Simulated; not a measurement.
# NiF4, a composed functional: a self-consistent calculation at fixed positions

Program: an electronic-structure code (development build), plane waves with its own PAW datasets. The cell is a known structure type with other elements put in, at an estimated volume. It was generated, and needn't be a real material.

## Input

Lengths are in Å, energies in eV and positions fractional. Keys for the starting density, mixing and convergence are left out.

```yaml
crystal:
  lattice:
    - [0.0, 3.745543, 0.0]
    - [3.745543, 0.0, 0.0]
    - [1.872772, 1.872772, -3.666933]
  atoms:
    - { symbol: Ni, position: [0.0, 0.0, 0.0], spin: 2.0 }
    - { symbol: F, position: [0.237, 0.237, 0.526], spin: 0.0 }
    - { symbol: F, position: [0.763, 0.763, 0.474], spin: 0.0 }
    - { symbol: F, position: [0.5, 0.0, 0.0], spin: 0.0 }
    - { symbol: F, position: [0.0, 0.5, 0.0], spin: 0.0 }
kpoints:
  mp_grid: { grid: [5, 5, 5], shift: [0, 0, 0] }
magnetization:
  spin_polarized: true
scf:
  occupations: { method: fermi_dirac, width: 0.1293 }
hamiltonian:
  pseudopotentials: { kind: paw }
  xc:
    exchange: pbe
    correlation: pbe
    exx: { coeff: 0.345, omega: 0.285 }
basis:
  ecutwfc: 420
```

## Result

- Free energy: -9063.8379 eV per cell, -1812.7676 eV per atom (its zero depends on the PAW datasets)
- Energy extrapolated to zero smearing: -9063.8169 eV per cell
- Valence electrons: 46
- k-points at the start of the run: 18
- Spin: collinear
- Total spin moment of the cell: about 1.7 μB

Electrons near each atom are the smooth valence density's integral over a sphere (radii in Å: Ni 1.38, F 0.96). The spheres may overlap, only waves up to 11 Å⁻¹ are summed, and the values aren't ionic charges. The spin moments are the program's own, from other spheres that don't overlap.

| Atom | Electrons | Spin moment, μB |
|---|---|---|
| Ni 1 | 19.07 | 0.96 |
| F 2 | 6.60 | 0.31 |
| F 3 | 6.60 | 0.31 |
| F 4 | 6.78 | 0.00 |
| F 5 | 6.78 | 0.00 |

Long-wave Fourier components of the smooth valence density, as its integral over the cell times exp(-iG·r), in electrons:

| h k l | d, Å | Re | Im |
|---|---|---|---|
| 0 0 1 | 3.667 | 14.6 | 0.00 |
| 0 1 1 | 3.336 | 14.7 | 0.00 |
| 1 0 1 | 3.336 | 14.7 | 0.00 |
| 0 1 0 | 3.336 | 14.7 | 0.00 |
| 1 0 0 | 3.336 | 14.7 | 0.00 |
| 1 1 1 | 2.648 | 12.3 | 0.00 |
| 1 -1 0 | 2.648 | 12.1 | 0.00 |
| 1 1 2 | 2.147 | -6.07 | 0.00 |
| 1 -1 1 | 2.147 | -5.91 | 0.00 |
| 1 -1 -1 | 2.147 | -5.91 | 0.00 |
| 1 1 0 | 2.147 | -6.07 | 0.00 |
| 0 1 2 | 2.047 | 8.53 | 0.00 |
| 1 0 2 | 2.047 | 8.53 | 0.00 |
| 0 1 -1 | 2.047 | 8.53 | 0.00 |

A later search on this cell and these settings reached a state 11 meV per atom lower, so the state above isn't the ground state.
